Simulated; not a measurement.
# F4Ge, PBE: a self-consistent calculation at fixed positions

Program: an electronic-structure code (development build), plane waves with its own PAW datasets. The cell is a crystal's, with a point defect. It was generated, and needn't be a real material.

## Input

Lengths are in Å, energies in eV and positions fractional. Keys for the starting density, mixing and convergence are left out.

```yaml
crystal:
  lattice:
    - [-2.718348, 2.841526, 2.854956]
    - [2.829465, -2.623827, 2.748374]
    - [2.668286, 2.573765, -2.637258]
  atoms:
    - { symbol: F, position: [0.37886, 0.370157, 0.389587] }
    - { symbol: F, position: [0.589089, 0.975732, 0.953948] }
    - { symbol: Ge, position: [0.997402, 0.036742, 0.645508] }
    - { symbol: F, position: [0.022359, 0.688837, 0.025271] }
    - { symbol: F, position: [0.988675, 0.006008, 0.985671] }
kpoints:
  mp_grid: { grid: [5, 5, 5], shift: [0.5, 0.5, 0.5] }
magnetization:
  spin_polarized: false
scf:
  occupations: { method: gaussian, width: 0.0726 }
  lower_state_search: "off"
hamiltonian:
  pseudopotentials: { kind: paw }
  xc: pbe
basis:
  ecutwfc: 420
```

## Result

- Free energy: -7517.0068 eV per cell, -1503.4014 eV per atom (its zero depends on the PAW datasets)
- Energy extrapolated to zero smearing: -7516.9827 eV per cell
- Valence electrons: 42
- k-points at the start of the run: 63
- Spin: not polarised

Electrons near each atom are the smooth valence density's integral over a sphere (radii in Å: F 0.96, Ge 1.40). The spheres may overlap, only waves up to 11 Å⁻¹ are summed, and the values aren't ionic charges.

| Atom | Electrons |
|---|---|
| F 1 | 6.52 |
| F 2 | 6.51 |
| Ge 3 | 13.33 |
| F 4 | 6.53 |
| F 5 | 6.83 |

Long-wave Fourier components of the smooth valence density, as its integral over the cell times exp(-iG·r), in electrons:

| h k l | d, Å | Re | Im |
|---|---|---|---|
| 1 0 0 | 4.048 | 13.0 | -1.23 |
| 0 1 0 | 4.000 | 15.9 | -0.64 |
| 1 -1 0 | 3.892 | 14.6 | 1.71 |
| 1 0 -1 | 3.839 | 7.50 | -3.44 |
| 0 0 1 | 3.812 | 6.32 | 5.72 |
| 0 1 -1 | 3.738 | 6.44 | -2.28 |
| 1 1 -1 | 2.793 | -11.3 | -2.11 |
| 1 -1 -1 | 2.747 | -7.04 | -5.16 |
| 1 -1 1 | 2.701 | -14.2 | 1.66 |
| 1 1 0 | 2.350 | 7.39 | 9.19 |
| 2 0 -1 | 2.300 | 1.74 | -14.8 |
| 0 1 1 | 2.288 | 4.32 | 18.4 |
| 2 -1 0 | 2.284 | 7.52 | -7.70 |
| 1 0 1 | 2.283 | -0.32 | 11.5 |

This state isn't known to be the ground state.
